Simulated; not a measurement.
# CaCu2Ge2, a composed functional: a self-consistent calculation at fixed positions

Program: an electronic-structure code (development build), plane waves with its own PAW datasets. The cell is a known structure type with other elements put in, at an estimated volume. It was generated, and needn't be a real material.

## Input

Lengths are in Å, energies in eV and positions fractional. Keys for the starting density, mixing and convergence are left out.

```yaml
crystal:
  lattice:
    - [4.18580133, 0.0, 0.0]
    - [-2.09290016, 3.62501479, 0.0]
    - [0.0, 0.0, 7.19371592]
  atoms:
    - { symbol: Ca, position: [0.0, 0.0, 0.0] }
    - { symbol: Cu, position: [0.3333, 0.6667, 0.6293], spin: 1.0 }
    - { symbol: Cu, position: [0.6667, 0.3333, 0.3707], spin: -1.0 }
    - { symbol: Ge, position: [0.3333, 0.6667, 0.26217] }
    - { symbol: Ge, position: [0.6667, 0.3333, 0.73783] }
kpoints:
  mp_grid: { grid: [3, 3, 2], shift: [0, 0, 0] }
magnetization:
  spin_polarized: true
scf:
  occupations: { method: fermi_dirac }
hamiltonian:
  pseudopotentials: { kind: paw }
  xc: { exchange: pbe, correlation: pbe, exx: { coeff: 0.247 } }
basis:
  ecutwfc: 420
```

## Result

The hybrid ran on the mesh above. Its free energy and density were then corrected to a 5×5×3 mesh, by adding the change that a PBE run showed between the two meshes.

- Free energy: -23657.9445 eV per cell, -4731.5889 eV per atom (its zero depends on the PAW datasets)
- Valence electrons: 76
- k-points at the start of the run: 8
- Spin: collinear
- Total spin moment of the cell: about -0.1 μB

Electrons near each atom are the smooth valence density's integral over a sphere (radii in Å: Ca 1.40, Cu 1.40, Ge 1.40). The spheres may overlap, only waves up to 11 Å⁻¹ are summed, and the values aren't ionic charges. The spin moments are the program's own, from other spheres that don't overlap.

| Atom | Electrons | Spin moment, μB |
|---|---|---|
| Ca 1 | 8.40 | -0.01 |
| Cu 2 | 18.51 | 0.00 |
| Cu 3 | 18.50 | -0.01 |
| Ge 4 | 12.91 | -0.04 |
| Ge 5 | 12.91 | 0.01 |

Long-wave Fourier components of the smooth valence density, as its integral over the cell times exp(-iG·r), in electrons:

| h k l | d, Å | Re | Im |
|---|---|---|---|
| 0 0 1 | 7.194 | -18.1 | 0.00 |
| 0 1 0 | 3.625 | -19.9 | 0.02 |
| 1 0 0 | 3.625 | -19.9 | -0.02 |
| 1 -1 0 | 3.625 | -19.9 | 0.02 |
| 0 0 2 | 3.597 | -16.3 | 0.00 |
| 0 1 1 | 3.237 | 15.3 | 0.00 |
| 0 1 -1 | 3.237 | 18.6 | 0.00 |
| 1 0 1 | 3.237 | 18.6 | 0.00 |
| 1 0 -1 | 3.237 | 15.3 | 0.00 |
| 1 -1 1 | 3.237 | 15.3 | 0.00 |
| 1 -1 -1 | 3.237 | 18.6 | 0.00 |
| 0 1 2 | 2.553 | 35.1 | 0.01 |
| 0 1 -2 | 2.553 | -6.76 | 0.01 |
| 1 0 2 | 2.553 | -6.76 | -0.01 |

This state isn't known to be the ground state.
